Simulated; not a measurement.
# Y4Pd4Bi2, r2SCAN: a self-consistent calculation at fixed positions

Program: an electronic-structure code (development build), plane waves with its own PAW datasets. The cell is a known structure type with other elements put in, then strained and with its atoms displaced. It was generated, and needn't be a real material.

## Input

Lengths are in Å, energies in eV and positions fractional. Keys for the starting density, mixing and convergence are left out.

```yaml
crystal:
  lattice:
    - [8.101963, 0.063314, -0.053239]
    - [0.063314, 8.074039, -0.109725]
    - [-0.025343, -0.052233, 3.715965]
  atoms:
    - { symbol: "Y", position: [0.177046, 0.68715, 0.538832] }
    - { symbol: "Y", position: [0.30301, 0.185038, 0.466411] }
    - { symbol: "Y", position: [0.837601, 0.317741, 0.538845] }
    - { symbol: "Y", position: [0.664551, 0.834017, 0.527743] }
    - { symbol: Pd, position: [0.382027, 0.904527, 0.989806] }
    - { symbol: Pd, position: [0.13549, 0.369503, 0.002015] }
    - { symbol: Pd, position: [0.635703, 0.149955, 0.0124] }
    - { symbol: Pd, position: [0.89191, 0.634203, 0.984097] }
    - { symbol: Bi, position: [0.015644, 0.00768, 0.994573] }
    - { symbol: Bi, position: [0.500332, 0.505051, 0.024142] }
kpoints:
  mp_grid: { grid: [3, 3, 5], shift: [0.0, 0.5, 0.5] }
magnetization:
  spin_polarized: false
scf:
  occupations: { method: gaussian, width: 0.0712 }
  lower_state_search: "off"
hamiltonian:
  pseudopotentials: { kind: paw }
  xc: r2scan
basis:
  ecutwfc: 500
```

## Result

- Free energy: -68212.4127 eV per cell, -6821.2413 eV per atom (its zero depends on the PAW datasets)
- Energy extrapolated to zero smearing: -68212.4032 eV per cell
- Valence electrons: 146
- k-points at the start of the run: 23
- Spin: not polarised

Electrons near each atom are the smooth valence density's integral over a sphere (radii in Å: Y 1.40, Pd 1.40, Bi 1.40). The spheres may overlap, only waves up to 11 Å⁻¹ are summed, and the values aren't ionic charges.

| Atom | Electrons |
|---|---|
| Y 1 | 8.77 |
| Y 2 | 8.88 |
| Y 3 | 8.81 |
| Y 4 | 8.74 |
| Pd 5 | 17.35 |
| Pd 6 | 17.40 |
| Pd 7 | 17.32 |
| Pd 8 | 17.29 |
| Bi 9 | 12.90 |
| Bi 10 | 12.83 |

Long-wave Fourier components of the smooth valence density, as its integral over the cell times exp(-iG·r), in electrons:

| h k l | d, Å | Re | Im |
|---|---|---|---|
| 1 0 0 | 8.101 | 1.89 | -3.34 |
| 0 1 0 | 8.071 | 2.13 | -4.51 |
| 1 1 0 | 5.762 | -14.0 | -0.47 |
| 1 -1 0 | 5.674 | -12.8 | -1.76 |
| 2 0 0 | 4.050 | 4.82 | -3.27 |
| 0 2 0 | 4.035 | 1.09 | -0.64 |
| 0 0 1 | 3.715 | 48.0 | 2.79 |
| 2 1 0 | 3.643 | -21.4 | 6.55 |
| 1 2 0 | 3.635 | 15.2 | -9.18 |
| 2 -1 0 | 3.598 | 17.8 | -6.32 |
| 1 -2 0 | 3.590 | -22.9 | -2.20 |
| 0 1 -1 | 3.410 | 4.67 | -2.78 |
| 1 0 -1 | 3.393 | 1.48 | -4.60 |
| 1 0 1 | 3.360 | -1.70 | 3.13 |

This state isn't known to be the ground state.
